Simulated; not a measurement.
# Ho2O2Cl2, PBE +U: a self-consistent calculation at fixed positions

Program: an electronic-structure code (development build), plane waves with its own PAW datasets. The cell matches entry 9009168 of the Crystallography Open Database, at 1.050 times its volume per atom.

## Input

Lengths are in Å, energies in eV and positions fractional. Keys for the starting density, mixing and convergence are left out.

```yaml
crystal:
  lattice:
    - [3.956522, 0.0, 0.0]
    - [0.0, 3.956522, 0.0]
    - [0.0, 0.0, 6.709725]
  atoms:
    - { symbol: Ho, position: [0.0, 0.5, 0.17], spin: 4.0 }
    - { symbol: Ho, position: [0.5, 0.0, 0.83], spin: 4.0 }
    - { symbol: O, position: [0.0, 0.0, 0.0] }
    - { symbol: O, position: [0.5, 0.5, 0.0] }
    - { symbol: Cl, position: [0.0, 0.5, 0.63] }
    - { symbol: Cl, position: [0.5, 0.0, 0.37] }
kpoints:
  mp_grid: { grid: [5, 5, 3], shift: [0.0, 0.0, 0.5] }
magnetization:
  spin_polarized: true
scf:
  occupations: { method: fermi_dirac }
hamiltonian:
  pseudopotentials: { kind: paw }
  xc: pbe
  hubbard:
    projectors: all-electron-ortho-atomic
    sites: [{ species: Ho, l: f, u_eff: 7.3 }]
    double_counting: amf
basis:
  ecutwfc: 420
```

## Result

- Free energy: -25960.3833 eV per cell, -4326.7305 eV per atom (its zero depends on the PAW datasets)
- Energy extrapolated to zero smearing: -25960.3833 eV per cell
- Valence electrons: 68
- k-points at the start of the run: 38 (the crystal's symmetry wasn't imposed)
- Spin: collinear, with every site's spin moment under 0.01 μB

Electrons near each atom are the smooth valence density's integral over a sphere (radii in Å: Ho 1.40, O 0.95, Cl 1.28). The spheres may overlap, only waves up to 11 Å⁻¹ are summed, and the values aren't ionic charges.

| Atom | Electrons |
|---|---|
| Ho 1 | 18.76 |
| Ho 2 | 18.76 |
| O 3 | 5.73 |
| O 4 | 5.73 |
| Cl 5 | 6.25 |
| Cl 6 | 6.25 |

Long-wave Fourier components of the smooth valence density, as its integral over the cell times exp(-iG·r), in electrons:

| h k l | d, Å | Re | Im |
|---|---|---|---|
| 0 0 1 | 6.710 | 21.1 | 0.00 |
| 0 1 1 | 3.408 | 0.00 | 19.3 |
| 0 1 -1 | 3.408 | 0.00 | -19.3 |
| 1 0 1 | 3.408 | 0.00 | -19.3 |
| 1 0 -1 | 3.408 | 0.00 | 19.3 |
| 0 0 2 | 3.355 | -6.06 | 0.00 |
| 1 1 0 | 2.798 | -23.1 | 0.00 |
| 1 -1 0 | 2.798 | -23.1 | 0.00 |
| 1 1 1 | 2.582 | 0.42 | 0.00 |
| 1 1 -1 | 2.582 | 0.43 | 0.00 |
| 1 -1 1 | 2.582 | 0.43 | 0.00 |
| 1 -1 -1 | 2.582 | 0.42 | 0.00 |
| 0 1 2 | 2.559 | 0.00 | 25.5 |
| 0 1 -2 | 2.559 | 0.00 | -25.5 |

This state isn't known to be the ground state. An open f shell has many self-consistent states, and a run often ends in a higher one.
